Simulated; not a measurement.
# Cu2Zn2, PBE: a self-consistent calculation at fixed positions

Program: an electronic-structure code (development build), plane waves with its own PAW datasets. The cell is strained, with displaced atoms. It was generated, and needn't be a real material.

## Input

Lengths are in Å, energies in eV and positions fractional. Keys for the starting density, mixing and convergence are left out.

```yaml
crystal:
  lattice:
    - [2.921473, 0.007558, -2.972155]
    - [0.006419, 2.973316, -0.00114]
    - [2.922703, 0.005279, 2.973385]
  atoms:
    - { symbol: Cu, position: [0.074508, 0.93584, 0.081697] }
    - { symbol: Cu, position: [0.5454, 0.058362, 0.526887] }
    - { symbol: Zn, position: [0.054633, 0.468591, 0.50841] }
    - { symbol: Zn, position: [0.500395, 0.559053, 0.046693] }
kpoints:
  mp_grid: { grid: [4, 6, 4], shift: [0.0, 0.0, 0.0] }
magnetization:
  spin_polarized: false
scf:
  occupations: { method: gaussian, width: 0.0847 }
  lower_state_search: "off"
hamiltonian:
  pseudopotentials: { kind: paw }
  xc: pbe
basis:
  ecutwfc: 420
```

## Result

- Free energy: -19887.7271 eV per cell, -4971.9318 eV per atom (its zero depends on the PAW datasets)
- Energy extrapolated to zero smearing: -19887.7251 eV per cell
- Valence electrons: 62
- k-points at the start of the run: 52
- Spin: not polarised

Electrons near each atom are the smooth valence density's integral over a sphere (radii in Å: Cu 1.40, Zn 1.40). The spheres may overlap, only waves up to 11 Å⁻¹ are summed, and the values aren't ionic charges.

| Atom | Electrons |
|---|---|
| Cu 1 | 18.90 |
| Cu 2 | 18.71 |
| Zn 3 | 11.56 |
| Zn 4 | 11.72 |

Long-wave Fourier components of the smooth valence density, as its integral over the cell times exp(-iG·r), in electrons:

| h k l | d, Å | Re | Im |
|---|---|---|---|
| 0 0 1 | 4.169 | -2.29 | -7.63 |
| 1 0 0 | 4.167 | -1.67 | -6.07 |
| 0 1 0 | 2.973 | 10.8 | 1.90 |
| 1 0 -1 | 2.973 | 12.8 | -1.04 |
| 1 0 1 | 2.922 | 5.28 | -12.7 |
| 1 1 0 | 2.425 | 2.22 | 5.42 |
| 0 1 1 | 2.424 | 3.24 | 10.8 |
| 0 1 -1 | 2.418 | -5.06 | 15.3 |
| 1 -1 0 | 2.416 | -4.06 | -4.56 |
| 1 1 -1 | 2.103 | 34.2 | -1.51 |
| 1 -1 -1 | 2.101 | 33.4 | -0.25 |
| 1 1 1 | 2.089 | 29.4 | -20.4 |
| 0 0 2 | 2.084 | 29.1 | -18.2 |
| 2 0 0 | 2.083 | 28.4 | -19.9 |

This state isn't known to be the ground state.
